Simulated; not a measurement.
# HfPd, PBEsol: a self-consistent calculation at fixed positions

Program: an electronic-structure code (development build), plane waves with its own PAW datasets. The cell is a known structure type with other elements put in, at an estimated volume. It was generated, and needn't be a real material.

## Input

Lengths are in Å, energies in eV and positions fractional. Keys for the starting density, mixing and convergence are left out.

```yaml
crystal:
  lattice:
    - [3.20378371, 0.0, 0.0]
    - [0.0, 3.20378371, 0.0]
    - [0.0, 0.0, 3.20378371]
  atoms:
    - { symbol: Hf, position: [0.0, 0.0, 0.0] }
    - { symbol: Pd, position: [0.5, 0.5, 0.5] }
kpoints:
  mp_grid: { grid: [6, 6, 6], shift: [0.5, 0.5, 0.5] }
magnetization:
  spin_polarized: false
scf:
  occupations: { method: fermi_dirac, width: 0.0105 }
  lower_state_search: "off"
hamiltonian:
  pseudopotentials: { kind: paw }
  xc: pbesol
basis:
  ecutwfc: 420
```

## Result

- Free energy: -22505.8385 eV per cell, -11252.9192 eV per atom (its zero depends on the PAW datasets)
- Energy extrapolated to zero smearing: -22505.8377 eV per cell
- Valence electrons: 44
- k-points at the start of the run: 10
- Spin: not polarised

Electrons near each atom are the smooth valence density's integral over a sphere (radii in Å: Hf 1.40, Pd 1.40). The spheres may overlap, only waves up to 11 Å⁻¹ are summed, and the values aren't ionic charges.

| Atom | Electrons |
|---|---|
| Hf 1 | 24.15 |
| Pd 2 | 17.64 |

Long-wave Fourier components of the smooth valence density, as its integral over the cell times exp(-iG·r), in electrons:

| h k l | d, Å | Re | Im |
|---|---|---|---|
| 0 0 1 | 3.204 | 5.87 | 0.00 |
| 0 1 0 | 3.204 | 5.87 | 0.00 |
| 1 0 0 | 3.204 | 5.87 | 0.00 |
| 0 1 1 | 2.265 | 22.6 | 0.00 |
| 0 1 -1 | 2.265 | 22.6 | 0.00 |
| 1 0 1 | 2.265 | 22.6 | 0.00 |
| 1 0 -1 | 2.265 | 22.6 | 0.00 |
| 1 1 0 | 2.265 | 22.6 | 0.00 |
| 1 -1 0 | 2.265 | 22.6 | 0.00 |
| 1 1 1 | 1.850 | 4.63 | 0.00 |
| 1 1 -1 | 1.850 | 4.63 | 0.00 |
| 1 -1 1 | 1.850 | 4.63 | 0.00 |
| 1 -1 -1 | 1.850 | 4.63 | 0.00 |
| 0 0 2 | 1.602 | 13.7 | 0.00 |

This state isn't known to be the ground state.
